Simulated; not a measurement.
# Mn2Sb2S4Br2, r2SCAN: a self-consistent calculation at fixed positions

Program: an electronic-structure code (development build), plane waves with its own PAW datasets. The cell is a slab in vacuum. It was generated, and needn't be a real material.

## Input

Lengths are in Å, energies in eV and positions fractional. Keys for the starting density, mixing and convergence are left out.

```yaml
crystal:
  lattice:
    - [8.975978, 0.0, 0.0]
    - [2.89693, -10.293206, 0.0]
    - [0.0, 0.0, 19.43174818]
  atoms:
    - { symbol: Mn, position: [0.250022, 0.576422, 0.56257152] }
    - { symbol: Sb, position: [0.55542, 0.84869, 0.50239354] }
    - { symbol: Sb, position: [0.691729, 0.220477, 0.47908537] }
    - { symbol: S, position: [0.287985, 0.7766, 0.48525301] }
    - { symbol: S, position: [0.981269, 0.268273, 0.48740948] }
    - { symbol: Br, position: [0.29807, 0.428447, 0.43742848] }
    - { symbol: Br, position: [0.942686, 0.631554, 0.53075146] }
    - { symbol: S, position: [0.393957, 0.075707, 0.4901684] }
    - { symbol: S, position: [0.826227, 0.979696, 0.4827441] }
    - { symbol: Mn, position: [0.11709, 0.026981, 0.48778119] }
kpoints:
  mp_grid: { grid: [2, 2, 1], shift: [0.5, 0.5, 0.0] }
magnetization:
  spin_polarized: false
scf:
  occupations: { method: fermi_dirac, width: 0.013 }
  lower_state_search: "off"
hamiltonian:
  pseudopotentials: { kind: paw }
  xc: r2scan
efield:
  axis: 3
  dipole_correction: true
  amplitude: 0.284
basis:
  ecutwfc: 500
```

## Result

- Free energy: -30005.5749 eV per cell, -3000.5575 eV per atom (its zero depends on the PAW datasets)
- Energy extrapolated to zero smearing: -30005.5722 eV per cell
- Valence electrons: 98
- k-points at the start of the run: 2
- Spin: not polarised

Electrons near each atom are the smooth valence density's integral over a sphere (radii in Å: Mn 1.40, Sb 1.40, S 1.32, Br 1.40). The spheres may overlap, only waves up to 11 Å⁻¹ are summed, and the values aren't ionic charges.

| Atom | Electrons |
|---|---|
| Mn 1 | 13.66 |
| Sb 2 | 12.78 |
| Sb 3 | 12.75 |
| S 4 | 5.07 |
| S 5 | 5.00 |
| Br 6 | 5.97 |
| Br 7 | 5.98 |
| S 8 | 5.12 |
| S 9 | 5.10 |
| Mn 10 | 13.73 |

Long-wave Fourier components of the smooth valence density, as its integral over the cell times exp(-iG·r), in electrons:

| h k l | d, Å | Re | Im |
|---|---|---|---|
| 0 0 1 | 19.432 | -94.4 | -0.78 |
| 0 1 0 | 10.293 | 12.6 | 1.88 |
| 0 0 2 | 9.716 | 84.3 | 1.59 |
| 0 1 1 | 9.096 | -20.4 | -7.08 |
| 0 1 -1 | 9.096 | -7.22 | 3.83 |
| 1 0 0 | 8.640 | -0.62 | -13.1 |
| 1 0 1 | 7.895 | 3.74 | 12.9 |
| 1 0 -1 | 7.895 | -2.53 | 10.4 |
| 1 1 0 | 7.729 | 10.2 | 6.34 |
| 1 1 1 | 7.181 | -12.4 | -5.76 |
| 1 1 -1 | 7.181 | -7.09 | -3.77 |
| 0 1 2 | 7.065 | 29.0 | 11.2 |
| 0 1 -2 | 7.065 | 4.90 | -9.34 |
| 0 0 3 | 6.477 | -70.0 | -2.53 |

This state isn't known to be the ground state.
